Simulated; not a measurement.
# Bi2O4LiSm, PBE +U: a self-consistent calculation at fixed positions

Program: an electronic-structure code (development build), plane waves with its own PAW datasets. The cell is a known structure type with other elements put in, at an estimated volume. It was generated, and needn't be a real material.

## Input

Lengths are in Å, energies in eV and positions fractional. Keys for the starting density, mixing and convergence are left out.

```yaml
crystal:
  lattice:
    - [3.70535557, 0.0, 0.0]
    - [0.0, 3.70535557, 0.0]
    - [0.0, 0.0, 9.02841011]
  atoms:
    - { symbol: Bi, position: [0.5, 0.5, 0.7386] }
    - { symbol: Bi, position: [0.5, 0.5, 0.2614] }
    - { symbol: O, position: [0.5, 0.0, 0.855] }
    - { symbol: O, position: [0.0, 0.5, 0.855] }
    - { symbol: O, position: [0.5, 0.0, 0.145] }
    - { symbol: O, position: [0.0, 0.5, 0.145] }
    - { symbol: Li, position: [0.0, 0.0, 0.5] }
    - { symbol: Sm, position: [0.0, 0.0, 0.0], spin: 5.0 }
kpoints:
  mp_grid: { grid: [5, 5, 2], shift: [0.0, 0.0, 0.0] }
magnetization:
  spin_polarized: true
scf:
  occupations: { method: fermi_dirac }
hamiltonian:
  pseudopotentials: { kind: paw }
  xc: pbe
  hubbard: { projectors: atomic, sites: [{ species: Sm, l: f, u_eff: 3.92 }] }
basis:
  ecutwfc: 420
```

## Result

- Free energy: -35510.9954 eV per cell, -4438.8744 eV per atom (its zero depends on the PAW datasets)
- Energy extrapolated to zero smearing: -35510.9669 eV per cell
- Valence electrons: 73
- k-points at the start of the run: 26 (the crystal's symmetry wasn't imposed)
- Spin: collinear
- Total spin moment of the cell: about 5.0 μB

Electrons near each atom are the smooth valence density's integral over a sphere (radii in Å: Bi 1.40, O 0.95, Li 1.40, Sm 1.40). The spheres may overlap, only waves up to 11 Å⁻¹ are summed, and the values aren't ionic charges. The spin moments are the program's own, from other spheres that don't overlap.

| Atom | Electrons | Spin moment, μB |
|---|---|---|
| Bi 1 | 13.03 | 0.00 |
| Bi 2 | 13.03 | 0.00 |
| O 3 | 5.83 | -0.02 |
| O 4 | 5.83 | -0.02 |
| O 5 | 5.83 | -0.02 |
| O 6 | 5.83 | -0.02 |
| Li 7 | 2.46 | -0.01 |
| Sm 8 | 14.09 | 4.86 |

Eigenvalues of the Hubbard occupation matrices (spin up; spin down):

- Sm 8 4f: 0.04 0.11 1.00 1.00 1.00 1.00 1.00; 0.01 0.01 0.01 0.02 0.02 0.02 0.06

Long-wave Fourier components of the smooth valence density, as its integral over the cell times exp(-iG·r), in electrons:

| h k l | d, Å | Re | Im |
|---|---|---|---|
| 0 0 1 | 9.028 | 24.3 | 0.00 |
| 0 0 2 | 4.514 | -12.7 | 0.00 |
| 0 1 0 | 3.705 | -6.57 | 0.00 |
| 1 0 0 | 3.705 | -6.57 | 0.00 |
| 0 1 1 | 3.428 | 9.34 | 0.00 |
| 0 1 -1 | 3.428 | 9.33 | 0.00 |
| 1 0 1 | 3.428 | 9.34 | 0.00 |
| 1 0 -1 | 3.428 | 9.34 | 0.00 |
| 0 0 3 | 3.010 | -6.37 | 0.00 |
| 0 1 2 | 2.864 | 24.9 | 0.00 |
| 0 1 -2 | 2.864 | 24.9 | 0.00 |
| 1 0 2 | 2.864 | 24.9 | 0.00 |
| 1 0 -2 | 2.864 | 24.9 | 0.00 |
| 1 1 0 | 2.620 | 6.11 | 0.00 |

This state isn't known to be the ground state. An open f shell has many self-consistent states, and a run often ends in a higher one.
